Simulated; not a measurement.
# NaBiCs2Cl6, revPBE: a self-consistent calculation at fixed positions

Program: an electronic-structure code (development build), plane waves with its own PAW datasets. The cell is strained, with displaced atoms. It was generated, and needn't be a real material.

## Input

Lengths are in Å, energies in eV and positions fractional. Keys for the starting density, mixing and convergence are left out.

```yaml
crystal:
  lattice:
    - [-0.130972, 5.213453, 5.603687]
    - [5.388848, 0.03587, 5.436845]
    - [5.360949, 5.018711, 0.063769]
  atoms:
    - { symbol: Na, position: [0.991382, 0.98747, 0.010617] }
    - { symbol: Bi, position: [0.52755, 0.500664, 0.469866] }
    - { symbol: Cs, position: [0.27008, 0.243304, 0.258676] }
    - { symbol: Cs, position: [0.746126, 0.748734, 0.752811] }
    - { symbol: Cl, position: [0.742625, 0.249333, 0.282253] }
    - { symbol: Cl, position: [0.263055, 0.752242, 0.246582] }
    - { symbol: Cl, position: [0.271558, 0.743941, 0.739649] }
    - { symbol: Cl, position: [0.768217, 0.241563, 0.732504] }
    - { symbol: Cl, position: [0.251223, 0.249867, 0.728135] }
    - { symbol: Cl, position: [0.740261, 0.743034, 0.262545] }
kpoints:
  mp_grid: { grid: [3, 3, 3], shift: [0.5, 0.0, 0.0] }
magnetization:
  spin_polarized: false
scf:
  occupations: { method: fermi_dirac }
  lower_state_search: "off"
hamiltonian:
  pseudopotentials: { kind: paw }
  xc: revpbe
basis:
  ecutwfc: 420
```

## Result

- Free energy: -31759.3351 eV per cell, -3175.9335 eV per atom (its zero depends on the PAW datasets)
- Energy extrapolated to zero smearing: -31759.3351 eV per cell
- Valence electrons: 84
- k-points at the start of the run: 14
- Spin: not polarised

Electrons near each atom are the smooth valence density's integral over a sphere (radii in Å: Na 1.40, Bi 1.40, Cs 1.40, Cl 1.28). The spheres may overlap, only waves up to 11 Å⁻¹ are summed, and the values aren't ionic charges.

| Atom | Electrons |
|---|---|
| Na 1 | 8.32 |
| Bi 2 | 12.79 |
| Cs 3 | 6.70 |
| Cs 4 | 6.70 |
| Cl 5 | 6.32 |
| Cl 6 | 6.30 |
| Cl 7 | 6.24 |
| Cl 8 | 6.29 |
| Cl 9 | 6.22 |
| Cl 10 | 6.29 |

Long-wave Fourier components of the smooth valence density, as the integral over the cell of the density times exp(-iG·r), in electrons:

| h k l | d, Å | Re | Im |
|---|---|---|---|
| 1 0 0 | 6.350 | -6.53 | 2.42 |
| 1 1 1 | 6.147 | -4.08 | 0.48 |
| 0 1 0 | 6.092 | -4.08 | 0.66 |
| 0 0 1 | 6.040 | -7.69 | -2.54 |
| 1 1 0 | 5.484 | 18.6 | -2.48 |
| 0 1 1 | 5.438 | 18.7 | 4.52 |
| 1 0 1 | 5.093 | 18.6 | 0.85 |
| 1 0 -1 | 3.896 | 16.1 | -4.47 |
| 1 2 1 | 3.827 | 16.3 | 0.58 |
| 2 1 1 | 3.815 | 16.0 | -2.88 |
| 1 -1 0 | 3.773 | 16.1 | -0.71 |
| 1 1 2 | 3.663 | 15.8 | 2.96 |
| 0 1 -1 | 3.654 | 15.5 | 1.02 |
| 2 1 0 | 3.349 | -1.01 | 4.35 |

This state isn't known to be the ground state.
